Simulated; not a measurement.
# Sb4As2Br4, r2SCAN: a self-consistent calculation at fixed positions

Program: an electronic-structure code (development build), plane waves with its own PAW datasets. The cell is a known structure type with other elements put in, at an estimated volume. It was generated, and needn't be a real material.

## Input

Lengths are in Å, energies in eV and positions fractional. Keys for the starting density, mixing and convergence are left out.

```yaml
crystal:
  lattice:
    - [0.0, 4.18221, 0.0]
    - [5.678044, -2.091105, 0.0]
    - [-0.049819, 2.091105, -11.933548]
  atoms:
    - { symbol: Sb, position: [0.9548, 0.7341, 0.8245] }
    - { symbol: Sb, position: [0.0452, 0.2659, 0.1755] }
    - { symbol: Sb, position: [0.8119, 0.2259, 0.6021] }
    - { symbol: Sb, position: [0.1881, 0.7741, 0.3979] }
    - { symbol: As, position: [0.3942, 0.7728, 0.9844] }
    - { symbol: As, position: [0.6058, 0.2272, 0.0156] }
    - { symbol: Br, position: [0.2114, 0.1852, 0.7624] }
    - { symbol: Br, position: [0.7886, 0.8148, 0.2376] }
    - { symbol: Br, position: [0.5937, 0.779, 0.5916] }
    - { symbol: Br, position: [0.4063, 0.221, 0.4084] }
kpoints:
  mp_grid: { grid: [5, 3, 2], shift: [0.0, 0.5, 0.5] }
magnetization:
  spin_polarized: false
scf:
  occupations: { method: fermi_dirac }
  lower_state_search: "off"
hamiltonian:
  pseudopotentials: { kind: paw }
  xc: r2scan
basis:
  ecutwfc: 500
```

## Result

- Free energy: -46894.9655 eV per cell, -4689.4966 eV per atom (its zero depends on the PAW datasets)
- Energy extrapolated to zero smearing: -46894.8656 eV per cell
- Valence electrons: 118
- k-points at the start of the run: 15
- Spin: not polarised

Electrons near each atom are the smooth valence density's integral over a sphere (radii in Å: Sb 1.40, As 1.40, Br 1.40). The spheres may overlap, only waves up to 11 Å⁻¹ are summed, and the values aren't ionic charges.

| Atom | Electrons |
|---|---|
| Sb 1 | 12.93 |
| Sb 2 | 12.93 |
| Sb 3 | 12.95 |
| Sb 4 | 12.95 |
| As 5 | 13.82 |
| As 6 | 13.82 |
| Br 7 | 6.11 |
| Br 8 | 6.11 |
| Br 9 | 6.11 |
| Br 10 | 6.11 |

Long-wave Fourier components of the smooth valence density, as its integral over the cell times exp(-iG·r), in electrons:

| h k l | d, Å | Re | Im |
|---|---|---|---|
| 0 0 1 | 11.934 | 8.91 | 0.00 |
| 0 0 2 | 5.967 | 11.8 | 0.00 |
| 0 1 0 | 5.678 | 11.2 | 0.00 |
| 0 1 -1 | 5.136 | 4.25 | 0.00 |
| 0 1 1 | 5.119 | -7.38 | 0.00 |
| 0 1 -2 | 4.122 | 36.5 | 0.00 |
| 0 1 2 | 4.105 | -30.8 | 0.00 |
| 0 0 3 | 3.978 | 8.01 | 0.00 |
| 1 0 0 | 3.873 | 5.29 | 0.00 |
| 1 -1 1 | 3.873 | 5.29 | 0.00 |
| 1 0 1 | 3.872 | -19.7 | 0.00 |
| 1 -1 0 | 3.872 | -19.7 | 0.00 |
| 1 0 -1 | 3.522 | 0.28 | 0.00 |
| 1 -1 2 | 3.522 | 0.27 | 0.00 |

This state isn't known to be the ground state.
